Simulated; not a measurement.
# AgMnS2, HSE06: a self-consistent calculation at fixed positions

Program: an electronic-structure code (development build), plane waves with its own PAW datasets. The cell is a known structure type with other elements put in, at an estimated volume. It was generated, and needn't be a real material.

## Input

Lengths are in Å, energies in eV and positions fractional. Keys for the starting density, mixing and convergence are left out.

```yaml
crystal:
  lattice:
    - [3.46676699, 0.0, 0.0]
    - [-1.7333835, 3.00230967, 0.0]
    - [0.0, 0.0, 6.77505333]
  atoms:
    - { symbol: Ag, position: [0.3333, 0.6667, 0.545] }
    - { symbol: Mn, position: [0.0, 0.0, 0.0], spin: 4.5 }
    - { symbol: S, position: [0.3333, 0.6667, 0.186] }
    - { symbol: S, position: [0.6667, 0.3333, 0.814] }
kpoints:
  mp_grid: { grid: [4, 4, 2], shift: [0, 0, 0] }
magnetization:
  spin_polarized: true
scf:
  occupations: { method: fermi_dirac }
hamiltonian:
  pseudopotentials: { kind: paw }
  xc: hse06
basis:
  ecutwfc: 420
```

## Result

The hybrid ran on the mesh above. Its free energy and density were then corrected to a 6×6×3 mesh, by adding the change that a PBE run showed between the two meshes.

- Free energy: -13298.7617 eV per cell, -3324.6904 eV per atom (its zero depends on the PAW datasets)
- Valence electrons: 46
- k-points at the start of the run: 14
- Spin: collinear
- Total spin moment of the cell: about 3.8 μB

Electrons near each atom are the smooth valence density's integral over a sphere (radii in Å: Ag 1.40, Mn 1.40, S 1.32). The spheres may overlap, only waves up to 11 Å⁻¹ are summed, and the values aren't ionic charges. The spin moments are the program's own, from other spheres that don't overlap.

| Atom | Electrons | Spin moment, μB |
|---|---|---|
| Ag 1 | 18.01 | 0.00 |
| Mn 2 | 14.59 | 3.85 |
| S 3 | 5.49 | -0.12 |
| S 4 | 5.52 | -0.08 |

Long-wave Fourier components of the smooth valence density, as its integral over the cell times exp(-iG·r), in electrons:

| h k l | d, Å | Re | Im |
|---|---|---|---|
| 0 0 1 | 6.775 | 1.05 | 4.81 |
| 0 0 2 | 3.388 | 18.2 | -7.33 |
| 0 1 0 | 3.002 | 1.35 | 11.0 |
| 1 0 0 | 3.002 | 1.35 | -11.0 |
| 1 -1 0 | 3.002 | 1.34 | 11.0 |
| 0 1 1 | 2.745 | 15.2 | -11.5 |
| 0 1 -1 | 2.745 | 13.9 | -8.18 |
| 1 0 1 | 2.745 | 13.9 | 8.18 |
| 1 0 -1 | 2.745 | 15.2 | 11.5 |
| 1 -1 1 | 2.745 | 15.2 | -11.5 |
| 1 -1 -1 | 2.745 | 13.9 | -8.18 |
| 0 0 3 | 2.258 | -0.57 | 7.33 |
| 0 1 2 | 2.247 | 11.3 | 9.76 |
| 0 1 -2 | 2.247 | -1.07 | 4.54 |

This state isn't known to be the ground state.
